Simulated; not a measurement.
# F6CrHg, a composed functional: a self-consistent calculation at fixed positions

Program: an electronic-structure code (development build), plane waves with its own PAW datasets. The cell is strained, with displaced atoms. It was generated, and needn't be a real material.

## Input

Lengths are in Å, energies in eV and positions fractional. Keys for the starting density, mixing and convergence are left out.

```yaml
crystal:
  lattice:
    - [5.28293, 0.016662, 0.080915]
    - [-2.627035, 4.414176, 0.062364]
    - [0.06541, -2.838242, 4.843965]
  atoms:
    - { symbol: F, position: [0.225343, 0.835177, 0.794357] }
    - { symbol: F, position: [0.937809, 0.194172, 0.783379] }
    - { symbol: F, position: [0.634645, 0.528809, 0.771465] }
    - { symbol: F, position: [0.73863, 0.13755, 0.21441] }
    - { symbol: F, position: [0.059189, 0.801252, 0.210082] }
    - { symbol: F, position: [0.388422, 0.448, 0.210501] }
    - { symbol: Cr, position: [0.986591, 0.98678, 0.983825] }
    - { symbol: Hg, position: [0.496525, 0.989077, 0.485041] }
kpoints:
  mp_grid: { grid: [4, 5, 4], shift: [0.0, 0.5, 0.5] }
magnetization:
  spin_polarized: false
scf:
  occupations: { method: fermi_dirac }
  lower_state_search: "off"
hamiltonian:
  pseudopotentials: { kind: paw }
  xc: { exchange: { slater: 0.83, rpbe: 0.17 }, correlation: vwn5 }
basis:
  ecutwfc: 420
```

## Result

- Free energy: -21715.8492 eV per cell, -2714.4812 eV per atom (its zero depends on the PAW datasets)
- Energy extrapolated to zero smearing: -21715.6713 eV per cell
- Valence electrons: 76
- k-points at the start of the run: 40
- Spin: not polarised

Electrons near each atom are the smooth valence density's integral over a sphere (radii in Å: F 0.96, Cr 1.40, Hg 1.40). The spheres may overlap, only waves up to 11 Å⁻¹ are summed, and the values aren't ionic charges.

| Atom | Electrons |
|---|---|
| F 1 | 6.62 |
| F 2 | 6.61 |
| F 3 | 6.64 |
| F 4 | 6.64 |
| F 5 | 6.60 |
| F 6 | 6.60 |
| Cr 7 | 13.72 |
| Hg 8 | 18.39 |

Long-wave Fourier components of the smooth valence density, as its integral over the cell times exp(-iG·r), in electrons:

| h k l | d, Å | Re | Im |
|---|---|---|---|
| 0 0 1 | 4.907 | 3.74 | -0.32 |
| 1 0 0 | 4.404 | -1.44 | 1.39 |
| 1 -1 0 | 4.320 | -4.22 | -1.12 |
| 0 1 -1 | 4.180 | -2.72 | 1.55 |
| 0 1 0 | 3.867 | 24.2 | 1.68 |
| 1 -1 1 | 3.858 | 25.7 | 0.85 |
| 1 0 -1 | 3.784 | 26.8 | -3.77 |
| 1 0 1 | 2.932 | 20.9 | 4.06 |
| 1 -1 -1 | 2.851 | 19.0 | -2.62 |
| 0 1 -2 | 2.767 | 21.8 | -2.81 |
| 2 -1 0 | 2.640 | 6.20 | 0.05 |
| 1 1 -1 | 2.579 | 2.93 | 0.21 |
| 1 -2 1 | 2.567 | 4.81 | 1.04 |
| 0 1 1 | 2.503 | -3.30 | -0.79 |

This state isn't known to be the ground state.
